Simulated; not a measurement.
# Li5I6Se2, r2SCAN: a self-consistent calculation at fixed positions

Program: an electronic-structure code (development build), plane waves with its own PAW datasets. The cell is a known structure type with other elements put in, at an estimated volume. It was generated, and needn't be a real material.

## Input

Lengths are in Å, energies in eV and positions fractional. Keys for the starting density, mixing and convergence are left out.

```yaml
crystal:
  lattice:
    - [0.0, 4.121044, 0.0]
    - [6.658501, -2.060522, 0.0]
    - [1.890377, 0.0, -13.382908]
  atoms:
    - { symbol: Li, position: [0.0, 0.0, 0.0] }
    - { symbol: I, position: [0.3637, 0.7274, 0.936] }
    - { symbol: I, position: [0.6363, 0.2726, 0.064] }
    - { symbol: I, position: [0.1185, 0.237, 0.7957] }
    - { symbol: I, position: [0.8815, 0.763, 0.2043] }
    - { symbol: Li, position: [0.1266, 0.2532, 0.5367] }
    - { symbol: Li, position: [0.8734, 0.7468, 0.4633] }
    - { symbol: Li, position: [0.2164, 0.4328, 0.2394] }
    - { symbol: Li, position: [0.7836, 0.5672, 0.7606] }
    - { symbol: Se, position: [0.2803, 0.5606, 0.4057] }
    - { symbol: Se, position: [0.7197, 0.4394, 0.5943] }
    - { symbol: I, position: [0.4266, 0.8532, 0.6435] }
    - { symbol: I, position: [0.5734, 0.1468, 0.3565] }
kpoints:
  mp_grid: { grid: [5, 3, 2], shift: [0.5, 0.0, 0.5] }
magnetization:
  spin_polarized: false
scf:
  occupations: { method: fermi_dirac }
  lower_state_search: "off"
hamiltonian:
  pseudopotentials: { kind: paw }
  xc: r2scan
basis:
  ecutwfc: 500
```

## Result

- Free energy: -57158.5289 eV per cell, -4396.8099 eV per atom (its zero depends on the PAW datasets)
- Energy extrapolated to zero smearing: -57158.3287 eV per cell
- Valence electrons: 149
- k-points at the start of the run: 15
- Spin: not polarised

Electrons near each atom are the smooth valence density's integral over a sphere (radii in Å: Li 1.40, I 1.40, Se 1.40). The spheres may overlap, only waves up to 11 Å⁻¹ are summed, and the values aren't ionic charges.

| Atom | Electrons |
|---|---|
| Li 1 | 2.46 |
| I 2 | 15.04 |
| I 3 | 15.04 |
| I 4 | 15.02 |
| I 5 | 15.02 |
| Li 6 | 2.62 |
| Li 7 | 2.62 |
| Li 8 | 2.47 |
| Li 9 | 2.47 |
| Se 10 | 14.82 |
| Se 11 | 14.82 |
| I 12 | 15.05 |
| I 13 | 15.05 |

Long-wave Fourier components of the smooth valence density, as its integral over the cell times exp(-iG·r), in electrons:

| h k l | d, Å | Re | Im |
|---|---|---|---|
| 0 0 1 | 13.383 | -9.01 | 0.00 |
| 0 0 2 | 6.691 | 1.75 | 0.00 |
| 0 1 0 | 6.593 | -12.9 | 0.00 |
| 0 1 1 | 6.272 | 13.7 | 0.00 |
| 0 1 -1 | 5.611 | 6.81 | 0.00 |
| 0 1 2 | 5.064 | -6.81 | 0.00 |
| 0 0 3 | 4.461 | 16.7 | 0.00 |
| 0 1 -2 | 4.399 | -15.9 | 0.00 |
| 0 1 3 | 3.961 | -25.0 | 0.00 |
| 1 0 0 | 3.933 | -19.2 | 0.00 |
| 1 -1 0 | 3.933 | -19.2 | 0.00 |
| 1 0 1 | 3.817 | 21.6 | 0.00 |
| 1 -1 -1 | 3.817 | 21.6 | 0.00 |
| 1 0 -1 | 3.732 | -7.10 | 0.00 |

This state isn't known to be the ground state.
